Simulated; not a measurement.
# O4Zr2, a composed functional: a self-consistent calculation at fixed positions

Program: an electronic-structure code (development build), plane waves with its own PAW datasets. The cell is strained, with displaced atoms. It was generated, and needn't be a real material.

## Input

Lengths are in Å, energies in eV and positions fractional. Keys for the starting density, mixing and convergence are left out.

```yaml
crystal:
  lattice:
    - [3.56728063, -0.03902304, 0.04361891]
    - [-0.03902304, 3.54482662, 0.03546175]
    - [0.06293114, 0.05116241, 5.19261459]
  atoms:
    - { symbol: O, position: [0.99079717, 0.51223223, 0.04522614] }
    - { symbol: O, position: [0.99128402, 0.51076708, 0.54916108] }
    - { symbol: O, position: [0.47888225, 0.00503862, 0.44979548] }
    - { symbol: O, position: [0.47635132, 0.99821462, 0.95094084] }
    - { symbol: Zr, position: [0.99309846, 0.98948769, 0.00230074] }
    - { symbol: Zr, position: [0.50117305, 0.5006306, 0.49953753] }
kpoints:
  mp_grid: { grid: [3, 3, 2], shift: [0, 0, 0] }
magnetization:
  spin_polarized: false
scf:
  occupations: { method: fermi_dirac }
hamiltonian:
  pseudopotentials: { kind: paw }
  xc:
    exchange: pbe
    correlation: pbe
    exx: [{ coeff: 0.221, omega: 0.586 }, { coeff: 0.072 }]
basis:
  ecutwfc: 420
```

## Result

The hybrid ran on the mesh above. Its free energy and density were then corrected to a 5×5×4 mesh, by adding the change that a PBE run showed between the two meshes.

- Free energy: -10640.3863 eV per cell, -1773.3977 eV per atom (its zero depends on the PAW datasets)
- Valence electrons: 48
- k-points at the start of the run: 10
- Spin: not polarised

Electrons near each atom are the smooth valence density's integral over a sphere (radii in Å: O 0.95, Zr 1.40). The spheres may overlap, only waves up to 11 Å⁻¹ are summed, and the values aren't ionic charges.

| Atom | Electrons |
|---|---|
| O 1 | 6.12 |
| O 2 | 6.07 |
| O 3 | 6.09 |
| O 4 | 6.08 |
| Zr 5 | 12.26 |
| Zr 6 | 12.10 |

Long-wave Fourier components of the smooth valence density, as its integral over the cell times exp(-iG·r), in electrons:

| h k l | d, Å | Re | Im |
|---|---|---|---|
| 0 0 1 | 5.191 | 0.06 | -0.06 |
| 1 0 0 | 3.566 | 0.09 | -0.48 |
| 0 1 0 | 3.544 | 0.02 | 1.11 |
| 1 0 1 | 2.974 | 11.8 | 0.22 |
| 0 1 1 | 2.955 | 11.6 | 0.39 |
| 1 0 -1 | 2.906 | 11.5 | 0.07 |
| 0 1 -1 | 2.899 | 11.4 | 0.79 |
| 0 0 2 | 2.595 | 24.0 | 0.09 |
| 1 -1 0 | 2.542 | -6.62 | -2.42 |
| 1 1 0 | 2.486 | -6.69 | -0.46 |
| 1 -1 1 | 2.286 | -0.07 | -0.17 |
| 1 -1 -1 | 2.280 | 0.00 | 0.09 |
| 1 1 1 | 2.270 | 0.06 | 0.20 |
| 1 1 -1 | 2.215 | -0.11 | 0.41 |

This state isn't known to be the ground state.
